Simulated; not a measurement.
# Na2O4Fe2, LDA +U: a self-consistent calculation at fixed positions

Program: an electronic-structure code (development build), plane waves with its own PAW datasets. The cell is a known structure type with other elements put in, at an estimated volume. It was generated, and needn't be a real material.

## Input

Lengths are in Å, energies in eV and positions fractional. Keys for the starting density, mixing and convergence are left out.

```yaml
crystal:
  lattice:
    - [6.078902, 0.0, 0.0]
    - [-1.519726, 2.632245, 0.0]
    - [0.0, -1.754827, 5.079489]
  atoms:
    - { symbol: Na, position: [0.0, 0.0, 0.0] }
    - { symbol: Na, position: [0.5, 0.0, 0.0] }
    - { symbol: O, position: [0.117, 0.468, 0.702] }
    - { symbol: O, position: [0.617, 0.468, 0.702] }
    - { symbol: O, position: [0.383, 0.532, 0.298] }
    - { symbol: O, position: [0.883, 0.532, 0.298] }
    - { symbol: Fe, position: [0.25, 0.0, 0.5], spin: 4.0 }
    - { symbol: Fe, position: [0.75, 0.0, 0.5], spin: -4.0 }
kpoints:
  mp_grid: { grid: [4, 7, 4], shift: [0.5, 0.5, 0.0] }
magnetization:
  spin_polarized: true
scf:
  occupations: { method: fermi_dirac }
hamiltonian:
  pseudopotentials: { kind: paw }
  xc: lda
  hubbard:
    projectors: all-electron-ortho-atomic
    sites: [{ species: Fe, l: d, u_eff: 3.85 }]
    double_counting: amf
basis:
  ecutwfc: 420
```

## Result

- Free energy: -13999.1124 eV per cell, -1749.8890 eV per atom (its zero depends on the PAW datasets)
- Energy extrapolated to zero smearing: -13999.1124 eV per cell
- Valence electrons: 74
- k-points at the start of the run: 56
- Spin: collinear
- Total spin moment of the cell: about 0.0 μB

Electrons near each atom are the smooth valence density's integral over a sphere (radii in Å: Na 1.40, O 0.95, Fe 1.40). The spheres may overlap, only waves up to 11 Å⁻¹ are summed, and the values aren't ionic charges. The spin moments are the program's own, from other spheres that don't overlap.

| Atom | Electrons | Spin moment, μB |
|---|---|---|
| Na 1 | 8.65 | 0.00 |
| Na 2 | 8.65 | 0.00 |
| O 3 | 5.64 | 0.02 |
| O 4 | 5.64 | -0.02 |
| O 5 | 5.64 | 0.02 |
| O 6 | 5.64 | -0.02 |
| Fe 7 | 16.04 | 0.79 |
| Fe 8 | 16.04 | -0.79 |

Long-wave Fourier components of the smooth valence density, as its integral over the cell times exp(-iG·r), in electrons:

| h k l | d, Å | Re | Im |
|---|---|---|---|
| 0 0 1 | 5.080 | -18.5 | 0.00 |
| 0 1 -1 | 2.594 | -6.49 | 0.00 |
| 2 -1 0 | 2.594 | -6.49 | 0.00 |
| 2 0 0 | 2.594 | -6.48 | 0.00 |
| 0 0 2 | 2.540 | 19.8 | 0.00 |
| 0 1 0 | 2.488 | 17.1 | 0.00 |
| 2 -1 1 | 2.488 | 17.1 | 0.00 |
| 2 0 -1 | 2.488 | 17.1 | 0.00 |
| 0 1 -2 | 2.166 | 41.5 | 0.00 |
| 2 -1 -1 | 2.166 | 41.5 | 0.00 |
| 2 0 1 | 2.166 | 41.4 | 0.00 |
| 0 1 1 | 1.992 | -0.55 | 0.00 |
| 2 -1 2 | 1.992 | -0.55 | 0.00 |
| 2 0 -2 | 1.992 | -0.54 | 0.00 |

This state isn't known to be the ground state.
